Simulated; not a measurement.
# HfCa2F6, PBEsol: a self-consistent calculation at fixed positions

Program: an electronic-structure code (development build), plane waves with its own PAW datasets. The cell is a known structure type with other elements put in, at an estimated volume. It was generated, and needn't be a real material.

## Input

Lengths are in Å, energies in eV and positions fractional. Keys for the starting density, mixing and convergence are left out.

```yaml
crystal:
  lattice:
    - [2.965486, 5.136369, 0.0]
    - [-2.965486, 5.136369, 0.0]
    - [0.0, 0.0, 4.640822]
  atoms:
    - { symbol: Hf, position: [0.0, 0.0, 0.0] }
    - { symbol: Ca, position: [0.3333, 0.3334, 0.692] }
    - { symbol: Ca, position: [0.6667, 0.6666, 0.308] }
    - { symbol: F, position: [0.16, 0.68, 0.198] }
    - { symbol: F, position: [0.16, 0.16, 0.198] }
    - { symbol: F, position: [0.68, 0.16, 0.198] }
    - { symbol: F, position: [0.84, 0.32, 0.802] }
    - { symbol: F, position: [0.32, 0.84, 0.802] }
    - { symbol: F, position: [0.84, 0.84, 0.802] }
kpoints:
  mp_grid: { grid: [4, 4, 4], shift: [0.0, 0.0, 0.5] }
magnetization:
  spin_polarized: false
scf:
  occupations: { method: fermi_dirac }
  lower_state_search: "off"
hamiltonian:
  pseudopotentials: { kind: paw }
  xc: pbesol
total_charge: 1
basis:
  ecutwfc: 420
```

## Result

- Free energy: -24006.9696 eV per cell, -2667.4411 eV per atom (its zero depends on the PAW datasets)
- Energy extrapolated to zero smearing: -24006.9147 eV per cell
- Valence electrons: 87
- k-points at the start of the run: 20
- Spin: not polarised

Electrons near each atom are the smooth valence density's integral over a sphere (radii in Å: Hf 1.40, Ca 1.40, F 0.96). The spheres may overlap, only waves up to 11 Å⁻¹ are summed, and the values aren't ionic charges.

| Atom | Electrons |
|---|---|
| Hf 1 | 25.69 |
| Ca 2 | 8.15 |
| Ca 3 | 8.15 |
| F 4 | 6.77 |
| F 5 | 6.77 |
| F 6 | 6.77 |
| F 7 | 6.77 |
| F 8 | 6.77 |
| F 9 | 6.77 |

Long-wave Fourier components of the smooth valence density, as its integral over the cell times exp(-iG·r), in electrons:

| h k l | d, Å | Re | Im |
|---|---|---|---|
| 0 1 0 | 5.136 | 22.8 | 0.00 |
| 1 0 0 | 5.136 | 22.8 | 0.00 |
| 1 1 0 | 5.136 | 22.8 | 0.00 |
| 0 0 1 | 4.641 | 28.4 | 0.00 |
| 0 1 1 | 3.443 | 24.6 | 0.00 |
| 0 1 -1 | 3.443 | 22.2 | 0.00 |
| 1 0 1 | 3.443 | 24.6 | 0.00 |
| 1 0 -1 | 3.443 | 22.2 | 0.00 |
| 1 1 1 | 3.443 | 22.2 | 0.00 |
| 1 1 -1 | 3.443 | 24.6 | 0.00 |
| 1 2 0 | 2.966 | 17.5 | 0.00 |
| 1 -1 0 | 2.966 | 17.5 | 0.00 |
| 2 1 0 | 2.966 | 17.5 | 0.00 |
| 0 2 0 | 2.568 | -4.15 | 0.00 |

This state isn't known to be the ground state.
